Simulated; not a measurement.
# Ge2Cu8Mg2Se16La4, PBE: a self-consistent calculation at fixed positions

Program: an electronic-structure code (development build), plane waves with its own PAW datasets. The cell is a stack of two films. It was generated, and needn't be a real material.

## Input

Lengths are in Å, energies in eV and positions fractional. Keys for the starting density, mixing and convergence are left out.

```yaml
crystal:
  lattice:
    - [7.390995, 0.00036, 0.00012]
    - [-0.474443, -6.828579, 0.001196]
    - [0.000241, -0.002623, 14.882717]
  atoms:
    - { symbol: Ge, position: [0.823946, 0.558011, 0.38228] }
    - { symbol: Ge, position: [0.333066, 0.076184, 0.075715] }
    - { symbol: Cu, position: [0.063295, 0.032856, 0.324442] }
    - { symbol: Cu, position: [0.087711, 0.552212, 0.154996] }
    - { symbol: Cu, position: [0.572087, 0.034288, 0.314284] }
    - { symbol: Cu, position: [0.585804, 0.5419, 0.161414] }
    - { symbol: Mg, position: [0.829292, 0.064625, 0.068252] }
    - { symbol: Mg, position: [0.338972, 0.546288, 0.39833] }
    - { symbol: Se, position: [0.05275, 0.672221, 0.311514] }
    - { symbol: Se, position: [0.099824, 0.184177, 0.166318] }
    - { symbol: Se, position: [0.603553, 0.66858, 0.330071] }
    - { symbol: Se, position: [0.549069, 0.170209, 0.153125] }
    - { symbol: Se, position: [0.816419, 0.177849, 0.378355] }
    - { symbol: Se, position: [0.329384, 0.697987, 0.097431] }
    - { symbol: Se, position: [0.828952, 0.670544, 0.071741] }
    - { symbol: Se, position: [0.34733, 0.167789, 0.398833] }
    - { symbol: Se, position: [0.508952, 0.501625, 0.656743] }
    - { symbol: Se, position: [0.331304, 0.999822, 0.901212] }
    - { symbol: Se, position: [0.342345, 0.533218, 0.875686] }
    - { symbol: Se, position: [0.512095, 0.007691, 0.627389] }
    - { symbol: La, position: [0.219673, 0.721483, 0.542746] }
    - { symbol: La, position: [0.636491, 0.797264, 0.792603] }
    - { symbol: La, position: [0.60651, 0.307366, 0.491277] }
    - { symbol: La, position: [0.21999, 0.221078, 0.739725] }
    - { symbol: Se, position: [0.019609, 0.783371, 0.706021] }
    - { symbol: Se, position: [0.825451, 0.747115, 0.946649] }
    - { symbol: Se, position: [0.809333, 0.241709, 0.818665] }
    - { symbol: Se, position: [0.024974, 0.283345, 0.564517] }
    - { symbol: Cu, position: [0.979594, 0.569943, 0.83624] }
    - { symbol: Cu, position: [0.844517, 0.934399, 0.592054] }
    - { symbol: Cu, position: [0.837848, 0.465907, 0.690673] }
    - { symbol: Cu, position: [0.006164, 0.072182, 0.91828] }
kpoints:
  mp_grid: { grid: [3, 3, 2], shift: [0.0, 0.0, 0.5] }
magnetization:
  spin_polarized: false
scf:
  occupations: { method: fermi_dirac }
  lower_state_search: "off"
hamiltonian:
  pseudopotentials: { kind: paw }
  xc: pbe
basis:
  ecutwfc: 420
```

## Result

- Free energy: -177953.5608 eV per cell, -5561.0488 eV per atom (its zero depends on the PAW datasets)
- Energy extrapolated to zero smearing: -177953.4068 eV per cell
- Valence electrons: 500
- k-points at the start of the run: 9
- Spin: not polarised

Electrons near each atom are the smooth valence density's integral over a sphere (radii in Å: Ge 1.40, Cu 1.40, Mg 1.40, Se 1.40, La 1.40). The spheres may overlap, only waves up to 11 Å⁻¹ are summed, and the values aren't ionic charges.

| Atom | Electrons |
|---|---|
| Ge 1 | 13.86 |
| Ge 2 | 13.32 |
| Cu 3 | 18.57 |
| Cu 4 | 18.72 |
| Cu 5 | 18.73 |
| Cu 6 | 18.47 |
| Mg 7 | 8.97 |
| Mg 8 | 9.34 |
| Se 9 | 15.38 |
| Se 10 | 15.11 |
| Se 11 | 15.56 |
| Se 12 | 15.45 |
| Se 13 | 15.45 |
| Se 14 | 15.15 |
| Se 15 | 15.76 |
| Se 16 | 15.34 |
| Se 17 | 15.14 |
| Se 18 | 14.97 |
| Se 19 | 14.89 |
| Se 20 | 15.10 |
| La 21 | 8.22 |
| La 22 | 8.25 |
| La 23 | 8.60 |
| La 24 | 8.17 |
| Se 25 | 15.17 |
| Se 26 | 15.83 |
| Se 27 | 15.05 |
| Se 28 | 14.98 |
| Cu 29 | 18.58 |
| Cu 30 | 18.28 |
| Cu 31 | 18.54 |
| Cu 32 | 18.47 |

Long-wave Fourier components of the smooth valence density, as its integral over the cell times exp(-iG·r), in electrons:

| h k l | d, Å | Re | Im |
|---|---|---|---|
| 0 0 1 | 14.883 | 6.14 | -20.6 |
| 0 0 2 | 7.441 | -39.1 | 3.11 |
| 1 0 0 | 7.373 | 38.9 | 28.7 |
| 0 1 0 | 6.829 | -0.52 | 6.40 |
| 1 0 1 | 6.607 | -3.17 | 9.53 |
| 1 0 -1 | 6.607 | 29.4 | -51.0 |
| 0 1 1 | 6.207 | -9.08 | 16.8 |
| 0 1 -1 | 6.206 | 3.34 | 37.4 |
| 1 0 2 | 5.238 | -4.31 | 8.53 |
| 1 0 -2 | 5.237 | -5.28 | -30.5 |
| 1 -1 0 | 5.193 | 4.77 | -23.5 |
| 0 1 2 | 5.032 | 35.9 | 16.7 |
| 0 1 -2 | 5.030 | 24.9 | -22.9 |
| 0 0 3 | 4.961 | 20.5 | -15.4 |

This state isn't known to be the ground state.
